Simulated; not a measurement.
# Au2KNaSe2, r2SCAN: a self-consistent calculation at fixed positions

Program: an electronic-structure code (development build), plane waves with its own PAW datasets. The cell is a crystal's, with a point defect. It was generated, and needn't be a real material.

## Input

Lengths are in Å, energies in eV and positions fractional. Keys for the starting density, mixing and convergence are left out.

```yaml
crystal:
  lattice:
    - [3.188608, 3.791307, 0.041906]
    - [3.091106, -3.711942, -0.018053]
    - [-0.023719, -0.048532, -6.221141]
  atoms:
    - { symbol: Au, position: [0.994032, 0.991414, 0.998591] }
    - { symbol: Au, position: [0.004876, 0.008417, 0.500159] }
    - { symbol: K, position: [0.367903, 0.631836, 0.751953] }
    - { symbol: Na, position: [0.622248, 0.363475, 0.247256] }
    - { symbol: Se, position: [0.797264, 0.210984, 0.752366] }
    - { symbol: Se, position: [0.212003, 0.791487, 0.254563] }
kpoints:
  mp_grid: { grid: [4, 4, 3], shift: [0.5, 0.5, 0.0] }
magnetization:
  spin_polarized: false
scf:
  occupations: { method: methfessel_paxton, width: 0.0377 }
  lower_state_search: "off"
hamiltonian:
  pseudopotentials: { kind: paw }
  xc: r2scan
basis:
  ecutwfc: 500
```

## Result

- Free energy: -40317.0891 eV per cell, -6719.5148 eV per atom (its zero depends on the PAW datasets)
- Energy extrapolated to zero smearing: -40317.0891 eV per cell
- Valence electrons: 88
- k-points at the start of the run: 24
- Spin: not polarised

Electrons near each atom are the smooth valence density's integral over a sphere (radii in Å: Au 1.40, K 1.40, Na 1.40, Se 1.40). The spheres may overlap, only waves up to 11 Å⁻¹ are summed, and the values aren't ionic charges.

| Atom | Electrons |
|---|---|
| Au 1 | 18.34 |
| Au 2 | 18.28 |
| K 3 | 7.89 |
| Na 4 | 8.17 |
| Se 5 | 15.77 |
| Se 6 | 15.65 |

Long-wave Fourier components of the smooth valence density, as its integral over the cell times exp(-iG·r), in electrons:

| h k l | d, Å | Re | Im |
|---|---|---|---|
| 0 0 1 | 6.220 | 0.02 | -0.34 |
| 1 0 0 | 4.876 | 28.4 | 0.16 |
| 0 1 0 | 4.755 | 28.2 | -0.81 |
| 1 0 -1 | 3.867 | 14.5 | -0.40 |
| 1 0 1 | 3.808 | -14.7 | 3.45 |
| 0 1 1 | 3.786 | 14.0 | 1.49 |
| 0 1 -1 | 3.770 | -14.3 | 0.35 |
| 1 -1 0 | 3.750 | 5.05 | -0.64 |
| 1 -1 -1 | 3.234 | 23.5 | -0.56 |
| 1 -1 1 | 3.190 | -23.1 | -0.02 |
| 1 1 0 | 3.139 | 58.3 | -0.11 |
| 0 0 2 | 3.110 | -10.2 | 1.07 |
| 1 1 -1 | 2.811 | -0.86 | 3.50 |
| 1 1 1 | 2.794 | 0.88 | 0.31 |

This state isn't known to be the ground state.
